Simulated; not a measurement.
# MoSi2Mn2, a composed functional: a self-consistent calculation at fixed positions

Program: an electronic-structure code (development build), plane waves with its own PAW datasets. The cell is a known structure type with other elements put in, then strained and with its atoms displaced. It was generated, and needn't be a real material.

## Input

Lengths are in Å, energies in eV and positions fractional. Keys for the starting density, mixing and convergence are left out.

```yaml
crystal:
  lattice:
    - [-0.002247, 3.766203, -0.015449]
    - [3.865301, -0.002247, -0.003971]
    - [1.936822, 1.902577, -5.12227]
  atoms:
    - { symbol: Mo, position: [0.009236, 0.955915, 0.021797], spin: 2.0 }
    - { symbol: Si, position: [0.361753, 0.404359, 0.22236] }
    - { symbol: Si, position: [0.597747, 0.674907, 0.772282] }
    - { symbol: Mn, position: [0.675614, 0.245823, 0.503816], spin: 4.5 }
    - { symbol: Mn, position: [0.255325, 0.756332, 0.513411], spin: 4.5 }
kpoints:
  mp_grid: { grid: [5, 5, 4], shift: [0, 0, 0] }
magnetization:
  spin_polarized: true
scf:
  occupations: { method: gaussian, width: 0.0375 }
hamiltonian:
  pseudopotentials: { kind: paw }
  xc:
    exchange: pbe
    correlation: pbe
    exx: { coeff: 0.183, omega: 0.293 }
basis:
  ecutwfc: 420
```

## Result

- Free energy: -14024.3613 eV per cell, -2804.8723 eV per atom (its zero depends on the PAW datasets)
- Energy extrapolated to zero smearing: -14024.3611 eV per cell
- Valence electrons: 52
- k-points at the start of the run: 51
- Spin: collinear
- Total spin moment of the cell: about 6.1 μB

Electrons near each atom are the smooth valence density's integral over a sphere (radii in Å: Mo 1.40, Si 1.40, Mn 1.40). The spheres may overlap, only waves up to 11 Å⁻¹ are summed, and the values aren't ionic charges. The spin moments are the program's own, from other spheres that don't overlap.

| Atom | Electrons | Spin moment, μB |
|---|---|---|
| Mo 1 | 12.32 | 0.01 |
| Si 2 | 3.83 | -0.09 |
| Si 3 | 3.97 | -0.09 |
| Mn 4 | 14.91 | 2.93 |
| Mn 5 | 14.84 | 3.03 |

Long-wave Fourier components of the smooth valence density, as its integral over the cell times exp(-iG·r), in electrons:

| h k l | d, Å | Re | Im |
|---|---|---|---|
| 0 0 1 | 5.112 | -14.2 | -0.10 |
| 0 1 1 | 3.618 | 4.79 | 2.08 |
| 0 1 0 | 3.613 | 7.42 | 3.10 |
| 1 0 1 | 3.543 | 12.6 | -1.13 |
| 1 0 0 | 3.525 | 1.01 | -2.07 |
| 1 -1 0 | 2.699 | -10.7 | -5.91 |
| 1 1 1 | 2.696 | -9.93 | -2.50 |
| 0 1 2 | 2.559 | 8.56 | -0.28 |
| 0 0 2 | 2.556 | 23.4 | -3.78 |
| 0 1 -1 | 2.554 | 6.42 | 2.34 |
| 1 0 2 | 2.537 | 0.78 | -2.59 |
| 1 0 -1 | 2.517 | 10.7 | 1.60 |
| 1 1 2 | 2.392 | 22.5 | 1.38 |
| 1 -1 1 | 2.391 | 21.9 | 0.24 |

This state isn't known to be the ground state.
